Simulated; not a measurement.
# Sb2Mn2Eu, PBE: a self-consistent calculation at fixed positions

Program: an electronic-structure code (development build), plane waves with its own PAW datasets. The cell is strained, with displaced atoms. It was generated, and needn't be a real material.

## Input

Lengths are in Å, energies in eV and positions fractional. Keys for the starting density, mixing and convergence are left out.

```yaml
crystal:
  lattice:
    - [4.500573, 0.034714, 0.011975]
    - [-2.220223, 3.949301, 0.029481]
    - [0.020072, 0.068648, 7.574303]
  atoms:
    - { symbol: Sb, position: [0.409222, 0.742739, 0.256576] }
    - { symbol: Sb, position: [0.623266, 0.360006, 0.726673] }
    - { symbol: Mn, position: [0.31361, 0.696372, 0.6242] }
    - { symbol: Mn, position: [0.681658, 0.352469, 0.377214] }
    - { symbol: Eu, position: [0.017792, 0.97699, 0.0066] }
kpoints:
  mp_grid: { grid: [5, 5, 3], shift: [0.5, 0.5, 0.0] }
magnetization:
  spin_polarized: false
scf:
  occupations: { method: fermi_dirac }
  lower_state_search: "off"
hamiltonian:
  pseudopotentials: { kind: paw }
  xc: pbe
basis:
  ecutwfc: 420
```

## Result

- Free energy: -29524.7745 eV per cell, -5904.9549 eV per atom (its zero depends on the PAW datasets)
- Energy extrapolated to zero smearing: -29524.1553 eV per cell
- Valence electrons: 77
- k-points at the start of the run: 38
- Spin: not polarised

Electrons near each atom are the smooth valence density's integral over a sphere (radii in Å: Sb 1.40, Mn 1.40, Eu 1.40). The spheres may overlap, only waves up to 11 Å⁻¹ are summed, and the values aren't ionic charges.

| Atom | Electrons |
|---|---|
| Sb 1 | 13.22 |
| Sb 2 | 13.21 |
| Mn 3 | 14.14 |
| Mn 4 | 14.17 |
| Eu 5 | 14.70 |

Long-wave Fourier components of the smooth valence density, as its integral over the cell times exp(-iG·r), in electrons:

| h k l | d, Å | Re | Im |
|---|---|---|---|
| 0 0 1 | 7.573 | -7.47 | -0.68 |
| 0 1 0 | 3.966 | -6.82 | 5.93 |
| 1 0 0 | 3.940 | -14.7 | 0.25 |
| 1 -1 0 | 3.889 | -9.42 | -6.84 |
| 0 0 2 | 3.787 | -8.70 | -3.14 |
| 0 1 1 | 3.539 | 23.2 | -3.00 |
| 1 0 1 | 3.514 | 20.9 | -0.91 |
| 0 1 -1 | 3.488 | 15.3 | 5.42 |
| 1 0 -1 | 3.476 | 16.3 | -3.04 |
| 1 -1 -1 | 3.466 | 14.4 | -1.55 |
| 1 -1 1 | 3.453 | 26.4 | 1.64 |
| 0 1 2 | 2.764 | 28.8 | -2.89 |
| 1 0 2 | 2.749 | 5.28 | -1.79 |
| 1 -1 -2 | 2.719 | 1.04 | -3.35 |

This state isn't known to be the ground state.
